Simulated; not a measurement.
# Rb2ZnCl4, PBE: a self-consistent calculation at fixed positions

Program: an electronic-structure code (development build), plane waves with its own PAW datasets. The cell is a known structure type with other elements put in, at an estimated volume. It was generated, and needn't be a real material.

## Input

Lengths are in Å, energies in eV and positions fractional. Keys for the starting density, mixing and convergence are left out.

```yaml
crystal:
  lattice:
    - [0.0, 5.100448, 0.0]
    - [5.100448, 0.0, 0.0]
    - [2.550224, 2.550224, -8.183989]
  atoms:
    - { symbol: Rb, position: [0.357, 0.357, 0.286] }
    - { symbol: Rb, position: [0.643, 0.643, 0.714] }
    - { symbol: Zn, position: [0.0, 0.0, 0.0] }
    - { symbol: Cl, position: [0.149, 0.149, 0.702] }
    - { symbol: Cl, position: [0.851, 0.851, 0.298] }
    - { symbol: Cl, position: [0.5, 0.0, 0.0] }
    - { symbol: Cl, position: [0.0, 0.5, 0.0] }
kpoints:
  mp_grid: { grid: [4, 4, 3], shift: [0.0, 0.0, 0.0] }
magnetization:
  spin_polarized: false
scf:
  occupations: { method: fermi_dirac, width: 0.0387 }
  lower_state_search: "off"
hamiltonian:
  pseudopotentials: { kind: paw }
  xc: pbe
basis:
  ecutwfc: 420
```

## Result

- Free energy: -14182.9224 eV per cell, -2026.1318 eV per atom (its zero depends on the PAW datasets)
- Energy extrapolated to zero smearing: -14182.9224 eV per cell
- Valence electrons: 58
- k-points at the start of the run: 17
- Spin: not polarised

Electrons near each atom are the smooth valence density's integral over a sphere (radii in Å: Rb 1.40, Zn 1.40, Cl 1.28). The spheres may overlap, only waves up to 11 Å⁻¹ are summed, and the values aren't ionic charges.

| Atom | Electrons |
|---|---|
| Rb 1 | 7.46 |
| Rb 2 | 7.46 |
| Zn 3 | 11.00 |
| Cl 4 | 6.21 |
| Cl 5 | 6.21 |
| Cl 6 | 6.24 |
| Cl 7 | 6.24 |

Long-wave Fourier components of the smooth valence density, as the integral over the cell of the density times exp(-iG·r), in electrons:

| h k l | d, Å | Re | Im |
|---|---|---|---|
| 0 0 1 | 8.184 | 16.8 | 0.00 |
| 0 1 0 | 4.870 | 8.67 | 0.00 |
| 0 1 1 | 4.870 | 8.67 | 0.00 |
| 1 0 0 | 4.870 | 8.67 | 0.00 |
| 1 0 1 | 4.870 | 8.67 | 0.00 |
| 0 0 2 | 4.092 | 0.90 | 0.00 |
| 0 1 2 | 3.726 | 10.0 | 0.00 |
| 0 1 -1 | 3.726 | 10.0 | 0.00 |
| 1 0 2 | 3.726 | 10.0 | 0.00 |
| 1 0 -1 | 3.726 | 10.0 | 0.00 |
| 1 1 1 | 3.607 | 19.3 | 0.00 |
| 1 -1 0 | 3.607 | 19.3 | 0.00 |
| 1 1 0 | 3.300 | -3.80 | 0.00 |
| 1 1 2 | 3.300 | -3.80 | 0.00 |

This state isn't known to be the ground state.
